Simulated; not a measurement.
# U2P2, PBE +U: a self-consistent calculation at fixed positions

Program: an electronic-structure code (development build), plane waves with its own PAW datasets. The cell is a known structure type with other elements put in, at an estimated volume. It was generated, and needn't be a real material.

## Input

Lengths are in Å, energies in eV and positions fractional. Keys for the starting density, mixing and convergence are left out.

```yaml
crystal:
  lattice:
    - [5.73834262, 2.86917131, 2.86917131]
    - [2.86917131, 5.73834262, 2.86917131]
    - [2.86917131, 2.86917131, 5.73834262]
  atoms:
    - { symbol: U, position: [0.0, 0.0, 0.0], spin: 3.0 }
    - { symbol: U, position: [0.5, 0.5, 0.5], spin: 3.0 }
    - { symbol: P, position: [0.25, 0.25, 0.25] }
    - { symbol: P, position: [0.75, 0.75, 0.75] }
kpoints:
  mp_grid: { grid: [5, 5, 5], shift: [0.5, 0.5, 0.5] }
magnetization:
  spin_polarized: true
scf:
  occupations: { method: fermi_dirac }
hamiltonian:
  pseudopotentials: { kind: paw }
  xc: pbe
  hubbard:
    projectors: all-electron-ortho-atomic
    sites: [{ species: U, l: f, u_eff: 3.22 }]
basis:
  ecutwfc: 420
```

## Result

- Free energy: -29693.5352 eV per cell, -7423.3838 eV per atom (its zero depends on the PAW datasets)
- Energy extrapolated to zero smearing: -29693.5134 eV per cell
- Valence electrons: 38
- k-points at the start of the run: 63 (the crystal's symmetry wasn't imposed)
- Spin: collinear
- Total spin moment of the cell: about 5.7 μB

Electrons near each atom are the smooth valence density's integral over a sphere (radii in Å: U 1.40, P 1.39). The spheres may overlap, only waves up to 11 Å⁻¹ are summed, and the values aren't ionic charges. The spin moments are the program's own, from other spheres that don't overlap.

| Atom | Electrons | Spin moment, μB |
|---|---|---|
| U 1 | 10.91 | 2.48 |
| U 2 | 10.91 | 2.48 |
| P 3 | 4.74 | -0.09 |
| P 4 | 4.74 | -0.09 |

Long-wave Fourier components of the smooth valence density, as the integral over the cell of the density times exp(-iG·r), in electrons:

| h k l | d, Å | Re | Im |
|---|---|---|---|
| 0 1 1 | 3.313 | 8.32 | 0.00 |
| 1 0 1 | 3.313 | 8.32 | 0.00 |
| 1 1 0 | 3.313 | 8.32 | 0.00 |
| 2 2 2 | 3.313 | 8.33 | 0.00 |
| 1 1 2 | 2.869 | 13.6 | 0.00 |
| 1 2 1 | 2.869 | 13.6 | 0.00 |
| 2 1 1 | 2.869 | 13.6 | 0.00 |
| 0 1 -1 | 2.029 | 5.12 | 0.00 |
| 1 0 -1 | 2.029 | 5.12 | 0.00 |
| 1 -1 0 | 2.029 | 5.12 | 0.00 |
| 3 3 2 | 2.029 | 5.12 | 0.00 |
| 2 3 3 | 2.029 | 5.12 | 0.00 |
| 3 2 3 | 2.029 | 5.12 | 0.00 |
| 0 0 2 | 1.730 | 2.45 | 0.00 |

This state isn't known to be the ground state. An open f shell has many self-consistent states, and a run often ends in a higher one.
